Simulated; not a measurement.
# S2CuSc, a composed functional: a self-consistent calculation at fixed positions

Program: an electronic-structure code (development build), plane waves with its own PAW datasets. The cell is strained, with displaced atoms. It was generated, and needn't be a real material.

## Input

Lengths are in Å, energies in eV and positions fractional. Keys for the starting density, mixing and convergence are left out.

```yaml
crystal:
  lattice:
    - [1.873099, 3.146907, -0.090265]
    - [-1.924609, 3.176646, -0.059129]
    - [-0.050859, -0.140886, 6.086591]
  atoms:
    - { symbol: S, position: [0.340385, 0.327323, 0.776114], spin: 0.0 }
    - { symbol: S, position: [0.673716, 0.664052, 0.248005], spin: 0.0 }
    - { symbol: Cu, position: [0.365143, 0.308895, 0.426229], spin: 1.0 }
    - { symbol: Sc, position: [0.005439, 0.036034, 0.994437], spin: 0.0 }
kpoints:
  mp_grid: { grid: [3, 3, 2], shift: [0, 0, 0] }
magnetization:
  spin_polarized: true
scf:
  occupations: { method: fermi_dirac }
hamiltonian:
  pseudopotentials: { kind: paw }
  xc: { exchange: pbe, correlation: pbe, exx: { coeff: 0.412 } }
basis:
  ecutwfc: 420
```

## Result

The hybrid ran on the mesh above. Its free energy and density were then corrected to a 6×6×3 mesh, by adding the change that a PBE run showed between the two meshes.

- Free energy: -10573.0180 eV per cell, -2643.2545 eV per atom (its zero depends on the PAW datasets)
- Valence electrons: 42
- k-points at the start of the run: 10
- Spin: collinear, with every site's spin moment under 0.01 μB

Electrons near each atom are the smooth valence density's integral over a sphere (radii in Å: S 1.32, Cu 1.40, Sc 1.40). The spheres may overlap, only waves up to 11 Å⁻¹ are summed, and the values aren't ionic charges.

| Atom | Electrons |
|---|---|
| S 1 | 5.62 |
| S 2 | 5.54 |
| Cu 3 | 18.77 |
| Sc 4 | 9.50 |

Long-wave Fourier components of the smooth valence density, as the integral over the cell of the density times exp(-iG·r), in electrons:

| h k l | d, Å | Re | Im |
|---|---|---|---|
| 0 0 1 | 6.081 | -5.75 | -7.57 |
| 0 1 0 | 3.279 | -2.05 | -15.7 |
| 1 0 0 | 3.231 | -6.48 | -11.4 |
| 1 1 0 | 3.159 | -3.62 | 11.7 |
| 0 0 2 | 3.041 | 9.84 | 13.0 |
| 1 0 -1 | 2.900 | 14.8 | 4.85 |
| 0 1 -1 | 2.897 | 11.9 | 7.64 |
| 0 1 1 | 2.874 | 8.56 | 13.0 |
| 1 1 -1 | 2.859 | 9.81 | -15.8 |
| 1 0 1 | 2.809 | 13.3 | 13.3 |
| 1 1 1 | 2.751 | 12.9 | -9.22 |
| 1 0 -2 | 2.258 | -7.08 | 0.61 |
| 1 1 -2 | 2.244 | 11.6 | 10.0 |
| 0 1 -2 | 2.240 | -6.89 | -4.63 |

This state isn't known to be the ground state.
